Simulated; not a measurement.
# Ge2Cd2K, a composed functional: a self-consistent calculation at fixed positions

Program: an electronic-structure code (development build), plane waves with its own PAW datasets. The cell is a known structure type with other elements put in, at an estimated volume. It was generated, and needn't be a real material.

## Input

Lengths are in Å, energies in eV and positions fractional. Keys for the starting density, mixing and convergence are left out.

```yaml
crystal:
  lattice:
    - [0.0, 4.620004, 0.0]
    - [4.620004, 0.0, 0.0]
    - [2.310002, 2.310002, -5.649086]
  atoms:
    - { symbol: Ge, position: [0.38734, 0.38734, 0.22532] }
    - { symbol: Ge, position: [0.61266, 0.61266, 0.77468] }
    - { symbol: Cd, position: [0.75, 0.25, 0.5] }
    - { symbol: Cd, position: [0.25, 0.75, 0.5] }
    - { symbol: K, position: [0.0, 0.0, 0.0] }
kpoints:
  mp_grid: { grid: [4, 4, 3], shift: [0.0, 0.0, 0.5] }
magnetization:
  spin_polarized: false
scf:
  occupations: { method: gaussian, width: 0.1491 }
  lower_state_search: "off"
hamiltonian:
  pseudopotentials: { kind: paw }
  xc:
    exchange: { pbe: { weight: 1.0, kappa: 0.927, mu: 0.2008 } }
    correlation: { pbe: { weight: 1.0, beta: 0.0666 } }
basis:
  ecutwfc: 420
```

## Result

- Free energy: -26591.8082 eV per cell, -5318.3616 eV per atom (its zero depends on the PAW datasets)
- Energy extrapolated to zero smearing: -26591.7999 eV per cell
- Valence electrons: 77
- k-points at the start of the run: 17
- Spin: not polarised

Electrons near each atom are the smooth valence density's integral over a sphere (radii in Å: Ge 1.40, Cd 1.40, K 1.40). The spheres may overlap, only waves up to 11 Å⁻¹ are summed, and the values aren't ionic charges.

| Atom | Electrons |
|---|---|
| Ge 1 | 12.93 |
| Ge 2 | 12.93 |
| Cd 3 | 18.78 |
| Cd 4 | 18.78 |
| K 5 | 7.83 |

Long-wave Fourier components of the smooth valence density, as its integral over the cell times exp(-iG·r), in electrons:

| h k l | d, Å | Re | Im |
|---|---|---|---|
| 0 0 1 | 5.649 | -24.0 | 0.00 |
| 0 1 0 | 4.276 | -10.9 | 0.00 |
| 0 1 1 | 4.276 | -10.9 | 0.00 |
| 1 0 0 | 4.276 | -10.9 | 0.00 |
| 1 0 1 | 4.276 | -10.9 | 0.00 |
| 1 1 1 | 3.267 | -2.76 | 0.00 |
| 1 -1 0 | 3.267 | -2.77 | 0.00 |
| 0 1 2 | 2.919 | 14.9 | 0.00 |
| 0 1 -1 | 2.919 | 14.9 | 0.00 |
| 1 0 2 | 2.919 | 14.9 | 0.00 |
| 1 0 -1 | 2.919 | 14.9 | 0.00 |
| 1 1 0 | 2.828 | 33.4 | 0.00 |
| 1 1 2 | 2.828 | 33.4 | 0.00 |
| 1 -1 1 | 2.828 | 33.4 | 0.00 |

This state isn't known to be the ground state.
